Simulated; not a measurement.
# Na2S4Sb2, r2SCAN: a self-consistent calculation at fixed positions

Program: an electronic-structure code (development build), plane waves with its own PAW datasets. The cell is a slab in vacuum. It was generated, and needn't be a real material.

## Input

Lengths are in Å, energies in eV and positions fractional. Keys for the starting density, mixing and convergence are left out.

```yaml
crystal:
  lattice:
    - [5.686867, 0.0, 0.0]
    - [2.696632, 6.325897, 0.0]
    - [0.0, 0.0, 17.439596]
  atoms:
    - { symbol: Na, position: [0.658789, 0.707924, 0.035522] }
    - { symbol: Na, position: [0.550946, 0.906574, 0.274693] }
    - { symbol: S, position: [0.80134, 0.497711, 0.199215] }
    - { symbol: S, position: [0.378973, 0.109685, 0.11009] }
    - { symbol: Sb, position: [0.003468, 0.077874, 0.119398] }
    - { symbol: Sb, position: [0.255218, 0.515137, 0.182006] }
    - { symbol: S, position: [0.057856, 0.927462, 0.256341] }
    - { symbol: S, position: [0.194549, 0.649933, 0.06185] }
kpoints:
  mp_grid: { grid: [4, 3, 1], shift: [0.5, 0.5, 0.0] }
magnetization:
  spin_polarized: false
scf:
  occupations: { method: gaussian, width: 0.0759 }
  lower_state_search: "off"
hamiltonian:
  pseudopotentials: { kind: paw }
  xc: r2scan
basis:
  ecutwfc: 500
```

## Result

- Free energy: -19603.1688 eV per cell, -2450.3961 eV per atom (its zero depends on the PAW datasets)
- Energy extrapolated to zero smearing: -19603.1688 eV per cell
- Valence electrons: 72
- k-points at the start of the run: 6
- Spin: not polarised

Electrons near each atom are the smooth valence density's integral over a sphere (radii in Å: Na 1.40, S 1.32, Sb 1.40). The spheres may overlap, only waves up to 11 Å⁻¹ are summed, and the values aren't ionic charges.

| Atom | Electrons |
|---|---|
| Na 1 | 8.17 |
| Na 2 | 8.18 |
| S 3 | 5.20 |
| S 4 | 5.44 |
| Sb 5 | 13.05 |
| Sb 6 | 13.00 |
| S 7 | 5.23 |
| S 8 | 5.42 |

Long-wave Fourier components of the smooth valence density, as the integral over the cell of the density times exp(-iG·r), in electrons:

| h k l | d, Å | Re | Im |
|---|---|---|---|
| 0 0 1 | 17.440 | 35.7 | -51.7 |
| 0 0 2 | 8.720 | -13.6 | -37.6 |
| 0 1 0 | 6.326 | 3.53 | 10.4 |
| 0 1 1 | 5.947 | 3.25 | 0.84 |
| 0 1 -1 | 5.947 | -6.37 | 7.45 |
| 0 0 3 | 5.813 | -14.0 | -5.10 |
| 1 0 0 | 5.231 | 4.22 | -8.18 |
| 1 1 0 | 5.141 | 0.58 | -2.28 |
| 0 1 2 | 5.120 | -4.25 | 4.30 |
| 0 1 -2 | 5.120 | 2.10 | -1.15 |
| 1 0 1 | 5.011 | -3.49 | -7.94 |
| 1 0 -1 | 5.011 | 12.8 | -0.44 |
| 1 1 1 | 4.932 | 3.30 | -3.92 |
| 1 1 -1 | 4.932 | 1.62 | -1.48 |

This state isn't known to be the ground state.
